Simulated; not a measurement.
# Te3Rh2As4, r2SCAN: a self-consistent calculation at fixed positions

Program: an electronic-structure code (development build), plane waves with its own PAW datasets. The cell is a known structure type with other elements put in, at an estimated volume. It was generated, and needn't be a real material.

## Input

Lengths are in Å, energies in eV and positions fractional. Keys for the starting density, mixing and convergence are left out.

```yaml
crystal:
  lattice:
    - [0.0, 4.345971, 0.0]
    - [8.17358, -2.172986, 0.0]
    - [2.744653, 0.0, -6.420164]
  atoms:
    - { symbol: Te, position: [0.1437, 0.2874, 0.41856] }
    - { symbol: Te, position: [0.8563, 0.7126, 0.58144] }
    - { symbol: Te, position: [0.0, 0.0, 0.0] }
    - { symbol: Rh, position: [0.32838, 0.65676, 0.96341] }
    - { symbol: Rh, position: [0.67162, 0.34324, 0.03659] }
    - { symbol: As, position: [0.20638, 0.41276, 0.83267] }
    - { symbol: As, position: [0.79362, 0.58724, 0.16733] }
    - { symbol: As, position: [0.48895, 0.9779, 0.67972] }
    - { symbol: As, position: [0.51105, 0.0221, 0.32028] }
kpoints:
  mp_grid: { grid: [4, 3, 3], shift: [0.0, 0.5, 0.0] }
magnetization:
  spin_polarized: false
scf:
  occupations: { method: fermi_dirac }
  lower_state_search: "off"
hamiltonian:
  pseudopotentials: { kind: paw }
  xc: r2scan
basis:
  ecutwfc: 500
```

## Result

- Free energy: -53270.8117 eV per cell, -5918.9791 eV per atom (its zero depends on the PAW datasets)
- Energy extrapolated to zero smearing: -53270.7156 eV per cell
- Valence electrons: 142
- k-points at the start of the run: 19
- Spin: not polarised

Electrons near each atom are the smooth valence density's integral over a sphere (radii in Å: Te 1.40, Rh 1.40, As 1.40). The spheres may overlap, only waves up to 11 Å⁻¹ are summed, and the values aren't ionic charges.

| Atom | Electrons |
|---|---|
| Te 1 | 13.90 |
| Te 2 | 13.90 |
| Te 3 | 13.91 |
| Rh 4 | 16.18 |
| Rh 5 | 16.18 |
| As 6 | 13.96 |
| As 7 | 13.96 |
| As 8 | 13.87 |
| As 9 | 13.87 |

Long-wave Fourier components of the smooth valence density, as its integral over the cell times exp(-iG·r), in electrons:

| h k l | d, Å | Re | Im |
|---|---|---|---|
| 0 1 0 | 7.516 | -5.84 | 0.00 |
| 0 0 1 | 6.420 | 21.1 | 0.00 |
| 0 1 1 | 6.241 | -29.6 | 0.00 |
| 1 0 0 | 4.175 | -3.41 | 0.00 |
| 1 -1 0 | 4.175 | -3.41 | 0.00 |
| 0 1 -1 | 4.143 | -9.33 | 0.00 |
| 0 2 1 | 4.000 | 1.98 | 0.00 |
| 0 2 0 | 3.758 | 13.8 | 0.00 |
| 1 0 1 | 3.689 | 17.1 | 0.00 |
| 1 -1 -1 | 3.689 | 17.1 | 0.00 |
| 0 1 2 | 3.489 | 12.5 | 0.00 |
| 1 0 -1 | 3.337 | -15.5 | 0.00 |
| 1 -1 1 | 3.337 | -15.5 | 0.00 |
| 1 1 1 | 3.286 | 36.2 | 0.00 |

This state isn't known to be the ground state.
